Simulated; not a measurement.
# V2F6, PBE +U: a self-consistent calculation at fixed positions

Program: an electronic-structure code (development build), plane waves with its own PAW datasets. The cell is a known structure type with other elements put in, at an estimated volume. It was generated, and needn't be a real material.

## Input

Lengths are in Å, energies in eV and positions fractional. Keys for the starting density, mixing and convergence are left out.

```yaml
crystal:
  lattice:
    - [3.86607615, 0.0, 0.0]
    - [0.0, 3.86607615, 0.0]
    - [0.0, 0.0, 7.73215231]
  symmetry: { detect: false, time_reversal: true }
  atoms:
    - { symbol: V, position: [0.0, 0.0, 0.0], spin: 2.0 }
    - { symbol: V, position: [0.0, 0.0, 0.5], spin: -2.0 }
    - { symbol: F, position: [0.5, 0.0, 0.0] }
    - { symbol: F, position: [0.5, 0.0, 0.5] }
    - { symbol: F, position: [0.0, 0.5, 0.0] }
    - { symbol: F, position: [0.0, 0.5, 0.5] }
    - { symbol: F, position: [0.0, 0.0, 0.25] }
    - { symbol: F, position: [0.0, 0.0, 0.75] }
kpoints:
  mp_grid: { grid: [5, 5, 3], shift: [0.5, 0.5, 0.5] }
magnetization:
  spin_polarized: true
scf:
  occupations: { method: fermi_dirac }
hamiltonian:
  pseudopotentials: { kind: paw }
  xc: pbe
  hubbard:
    projectors: all-electron-ortho-atomic
    sites: [{ species: V, l: d, u_eff: 6.39 }]
basis:
  ecutwfc: 420
```

## Result

- Free energy: -10675.0546 eV per cell, -1334.3818 eV per atom (its zero depends on the PAW datasets)
- Energy extrapolated to zero smearing: -10675.0546 eV per cell
- Valence electrons: 68
- k-points at the start of the run: 38
- Spin: collinear
- Total spin moment of the cell: about 0.0 μB

Electrons near each atom are the smooth valence density's integral over a sphere (radii in Å: V 1.40, F 0.96). The spheres may overlap, only waves up to 11 Å⁻¹ are summed, and the values aren't ionic charges. The spin moments are the program's own, from other spheres that don't overlap.

| Atom | Electrons | Spin moment, μB |
|---|---|---|
| V 1 | 12.78 | 1.54 |
| V 2 | 12.78 | -1.54 |
| F 3 | 6.79 | 0.01 |
| F 4 | 6.79 | -0.01 |
| F 5 | 6.79 | 0.01 |
| F 6 | 6.79 | -0.01 |
| F 7 | 6.79 | 0.00 |
| F 8 | 6.79 | 0.00 |

Long-wave Fourier components of the smooth valence density, as the integral over the cell of the density times exp(-iG·r), in electrons:

| h k l | d, Å | Re | Im |
|---|---|---|---|
| 0 0 2 | 3.866 | 30.8 | 0.00 |
| 0 1 0 | 3.866 | 30.8 | 0.00 |
| 1 0 0 | 3.866 | 30.8 | 0.00 |
| 1 0 1 | 3.458 | -0.06 | 0.00 |
| 1 0 -1 | 3.458 | 0.06 | 0.00 |
| 0 1 2 | 2.734 | 4.61 | 0.00 |
| 0 1 -2 | 2.734 | 4.83 | 0.00 |
| 1 0 2 | 2.734 | 4.72 | 0.00 |
| 1 0 -2 | 2.734 | 4.72 | 0.00 |
| 1 1 0 | 2.734 | 4.72 | 0.00 |
| 1 -1 0 | 2.734 | 4.72 | 0.00 |
| 1 1 1 | 2.577 | 0.07 | 0.00 |
| 1 1 -1 | 2.577 | 0.11 | 0.00 |
| 1 -1 1 | 2.577 | -0.11 | 0.00 |

This state isn't known to be the ground state.
